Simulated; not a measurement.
# S4Cs2Cu2, r2SCAN: a self-consistent calculation at fixed positions

Program: an electronic-structure code (development build), plane waves with its own PAW datasets. The cell is a known structure type with other elements put in, then strained and with its atoms displaced. It was generated, and needn't be a real material.

## Input

Lengths are in Å, energies in eV and positions fractional. Keys for the starting density, mixing and convergence are left out.

```yaml
crystal:
  lattice:
    - [0.004958, -0.048861, 5.374438]
    - [7.302814, -0.117548, 0.006522]
    - [3.550669, 6.086812, -2.737686]
  atoms:
    - { symbol: S, position: [0.982942, 0.240351, 0.997175] }
    - { symbol: S, position: [0.991315, 0.767157, 0.99417] }
    - { symbol: Cs, position: [0.351662, 0.667807, 0.677986] }
    - { symbol: Cs, position: [0.66119, 0.330906, 0.359425] }
    - { symbol: Cu, position: [0.238739, 0.007792, 0.00644], spin: 1.0 }
    - { symbol: Cu, position: [0.772435, 0.000258, 0.987493], spin: -1.0 }
    - { symbol: S, position: [0.650479, 0.840751, 0.319178] }
    - { symbol: S, position: [0.321297, 0.131596, 0.686148] }
kpoints:
  mp_grid: { grid: [4, 3, 3], shift: [0.5, 0.5, 0.5] }
magnetization:
  spin_polarized: true
scf:
  occupations: { method: methfessel_paxton, width: 0.0876 }
hamiltonian:
  pseudopotentials: { kind: paw }
  xc: r2scan
basis:
  ecutwfc: 500
```

## Result

- Free energy: -28261.2489 eV per cell, -3532.6561 eV per atom (its zero depends on the PAW datasets)
- Energy extrapolated to zero smearing: -28261.2494 eV per cell
- Valence electrons: 80
- k-points at the start of the run: 18
- Spin: collinear
- Total spin moment of the cell: about -1.4 μB

Electrons near each atom are the smooth valence density's integral over a sphere (radii in Å: S 1.32, Cs 1.40, Cu 1.40). The spheres may overlap, only waves up to 11 Å⁻¹ are summed, and the values aren't ionic charges. The spin moments are the program's own, from other spheres that don't overlap.

| Atom | Electrons | Spin moment, μB |
|---|---|---|
| S 1 | 5.39 | -0.12 |
| S 2 | 5.40 | -0.11 |
| Cs 3 | 6.68 | -0.01 |
| Cs 4 | 6.67 | -0.01 |
| Cu 5 | 18.88 | -0.17 |
| Cu 6 | 19.02 | -0.16 |
| S 7 | 5.17 | -0.21 |
| S 8 | 5.21 | -0.18 |

Long-wave Fourier components of the smooth valence density, as its integral over the cell times exp(-iG·r), in electrons:

| h k l | d, Å | Re | Im |
|---|---|---|---|
| 0 1 0 | 6.360 | 35.8 | -0.40 |
| 0 1 1 | 6.182 | 34.4 | 0.82 |
| 0 0 1 | 6.118 | 33.8 | 1.84 |
| 1 0 -1 | 4.953 | 4.88 | -0.73 |
| 1 0 0 | 4.888 | 1.53 | 0.44 |
| 1 1 0 | 4.330 | 5.61 | -1.91 |
| 1 -1 -1 | 4.325 | 8.35 | 0.45 |
| 0 2 1 | 3.650 | 39.0 | -0.68 |
| 0 1 -1 | 3.610 | 33.1 | -1.12 |
| 1 1 -1 | 3.592 | 2.28 | -0.35 |
| 1 -1 0 | 3.539 | 3.39 | 0.18 |
| 1 -1 -2 | 3.524 | 5.99 | -1.17 |
| 0 1 2 | 3.513 | 32.0 | -1.75 |
| 1 1 1 | 3.480 | 1.16 | 1.10 |

This state isn't known to be the ground state.
